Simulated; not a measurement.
# HgC4F6Ag8Sc2, r2SCAN: a self-consistent calculation at fixed positions

Program: an electronic-structure code (development build), plane waves with its own PAW datasets. The cell is a stack of two films. It was generated, and needn't be a real material.

## Input

Lengths are in Å, energies in eV and positions fractional. Keys for the starting density, mixing and convergence are left out.

```yaml
crystal:
  lattice:
    - [4.98913, 0.008136, 0.020839]
    - [-1.238532, 5.199518, 0.047612]
    - [0.056233, 0.13634, 13.531409]
  atoms:
    - { symbol: Hg, position: [0.050535, 0.908932, 0.209744] }
    - { symbol: C, position: [0.377605, 0.10697, 0.129235] }
    - { symbol: C, position: [0.746199, 0.689697, 0.297831] }
    - { symbol: F, position: [0.595444, 0.029037, 0.103606] }
    - { symbol: F, position: [0.526887, 0.790864, 0.323194] }
    - { symbol: C, position: [0.417683, 0.36662, 0.100858] }
    - { symbol: C, position: [0.713679, 0.465644, 0.3296] }
    - { symbol: F, position: [0.60411, 0.482583, 0.053725] }
    - { symbol: F, position: [0.509269, 0.338946, 0.372314] }
    - { symbol: F, position: [0.198986, 0.437271, 0.11583] }
    - { symbol: F, position: [0.908908, 0.346064, 0.308055] }
    - { symbol: Ag, position: [0.635501, 0.552997, 0.534623] }
    - { symbol: Ag, position: [0.919556, 0.303761, 0.790383] }
    - { symbol: Ag, position: [0.178686, 0.828117, 0.493641] }
    - { symbol: Ag, position: [0.460065, 0.559045, 0.728463] }
    - { symbol: Ag, position: [0.107854, 0.329771, 0.584166] }
    - { symbol: Ag, position: [0.342525, 0.031106, 0.829602] }
    - { symbol: Ag, position: [0.540859, 0.087468, 0.628341] }
    - { symbol: Ag, position: [0.797831, 0.79686, 0.881993] }
    - { symbol: Sc, position: [0.000187, 0.807565, 0.684545] }
    - { symbol: Sc, position: [0.257127, 0.521267, 0.927801] }
kpoints:
  mp_grid: { grid: [4, 4, 2], shift: [0.5, 0.0, 0.0] }
magnetization:
  spin_polarized: false
scf:
  occupations: { method: fermi_dirac }
  lower_state_search: "off"
hamiltonian:
  pseudopotentials: { kind: paw }
  xc: r2scan
basis:
  ecutwfc: 500
```

## Result

- Free energy: -84791.9336 eV per cell, -4037.7111 eV per atom (its zero depends on the PAW datasets)
- Energy extrapolated to zero smearing: -84791.8413 eV per cell
- Valence electrons: 252
- k-points at the start of the run: 16
- Spin: not polarised

Electrons near each atom are the smooth valence density's integral over a sphere (radii in Å: Hg 1.40, C 1.06, F 0.96, Ag 1.40, Sc 1.40). The spheres may overlap, only waves up to 11 Å⁻¹ are summed, and the values aren't ionic charges.

| Atom | Electrons |
|---|---|
| Hg 1 | 18.84 |
| C 2 | 4.96 |
| C 3 | 4.99 |
| F 4 | 6.93 |
| F 5 | 6.85 |
| C 6 | 6.61 |
| C 7 | 6.25 |
| F 8 | 7.09 |
| F 9 | 7.01 |
| F 10 | 7.00 |
| F 11 | 6.91 |
| Ag 12 | 18.12 |
| Ag 13 | 18.15 |
| Ag 14 | 18.06 |
| Ag 15 | 18.21 |
| Ag 16 | 18.14 |
| Ag 17 | 18.13 |
| Ag 18 | 18.14 |
| Ag 19 | 18.12 |
| Sc 20 | 9.52 |
| Sc 21 | 9.45 |

Long-wave Fourier components of the smooth valence density, as its integral over the cell times exp(-iG·r), in electrons:

| h k l | d, Å | Re | Im |
|---|---|---|---|
| 0 0 1 | 13.529 | -21.2 | 46.1 |
| 0 0 2 | 6.764 | -20.8 | -13.4 |
| 0 1 0 | 5.201 | -7.89 | 7.56 |
| 0 1 1 | 4.888 | 18.8 | -5.66 |
| 1 0 0 | 4.855 | -9.47 | -7.56 |
| 0 1 -1 | 4.822 | 2.10 | 5.01 |
| 1 0 1 | 4.588 | 5.43 | -6.51 |
| 1 0 -1 | 4.551 | 0.30 | 10.6 |
| 0 0 3 | 4.510 | -31.9 | 17.7 |
| 0 1 2 | 4.164 | -36.0 | 6.41 |
| 0 1 -2 | 4.083 | 0.93 | 7.20 |
| 1 -1 0 | 4.044 | 15.4 | -16.0 |
| 1 0 2 | 3.968 | -25.1 | -1.07 |
| 1 0 -2 | 3.921 | 1.94 | -13.4 |

This state isn't known to be the ground state.
